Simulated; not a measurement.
# CsCdBr3, RPBE: a self-consistent calculation at fixed positions

Program: an electronic-structure code (development build), plane waves with its own PAW datasets. The cell is a known structure type with other elements put in, then strained and with its atoms displaced. It was generated, and needn't be a real material.

## Input

Lengths are in Å, energies in eV and positions fractional. Keys for the starting density, mixing and convergence are left out.

```yaml
crystal:
  lattice:
    - [5.339562, 0.082217, 0.111489]
    - [0.082217, 5.309924, -0.062634]
    - [0.111489, -0.062634, 5.440767]
  atoms:
    - { symbol: Cs, position: [0.993068, 0.957332, 0.029474] }
    - { symbol: Cd, position: [0.468766, 0.493618, 0.518652] }
    - { symbol: Br, position: [0.993592, 0.516133, 0.48146] }
    - { symbol: Br, position: [0.493334, 0.009858, 0.470109] }
    - { symbol: Br, position: [0.482501, 0.479442, 0.033913] }
kpoints:
  mp_grid: { grid: [4, 4, 4], shift: [0.0, 0.5, 0.0] }
magnetization:
  spin_polarized: false
scf:
  occupations: { method: fermi_dirac, width: 0.1044 }
  lower_state_search: "off"
hamiltonian:
  pseudopotentials: { kind: paw }
  xc: rpbe
basis:
  ecutwfc: 420
```

## Result

- Free energy: -22316.8939 eV per cell, -4463.3788 eV per atom (its zero depends on the PAW datasets)
- Energy extrapolated to zero smearing: -22316.8938 eV per cell
- Valence electrons: 50
- k-points at the start of the run: 32
- Spin: not polarised

Electrons near each atom are the smooth valence density's integral over a sphere (radii in Å: Cs 1.40, Cd 1.40, Br 1.40). The spheres may overlap, only waves up to 11 Å⁻¹ are summed, and the values aren't ionic charges.

| Atom | Electrons |
|---|---|
| Cs 1 | 6.71 |
| Cd 2 | 18.71 |
| Br 3 | 6.19 |
| Br 4 | 6.18 |
| Br 5 | 6.16 |

Long-wave Fourier components of the smooth valence density, as its integral over the cell times exp(-iG·r), in electrons:

| h k l | d, Å | Re | Im |
|---|---|---|---|
| 0 0 1 | 5.436 | -16.5 | -1.92 |
| 1 0 0 | 5.334 | -16.1 | -3.69 |
| 0 1 0 | 5.307 | -16.6 | 0.44 |
| 1 0 1 | 3.890 | 15.6 | 1.32 |
| 0 1 -1 | 3.844 | 15.2 | 3.11 |
| 1 1 0 | 3.823 | 14.8 | 6.27 |
| 0 1 1 | 3.752 | 15.4 | -0.92 |
| 1 0 -1 | 3.730 | 14.7 | 4.11 |
| 1 -1 0 | 3.704 | 15.1 | 0.35 |
| 1 1 1 | 3.146 | -1.06 | -0.48 |
| 1 -1 1 | 3.129 | -1.74 | -0.86 |
| 1 1 -1 | 3.109 | -1.22 | -3.08 |
| 1 -1 -1 | 2.998 | -1.36 | -3.35 |
| 0 0 2 | 2.718 | 21.0 | -3.38 |

This state isn't known to be the ground state.
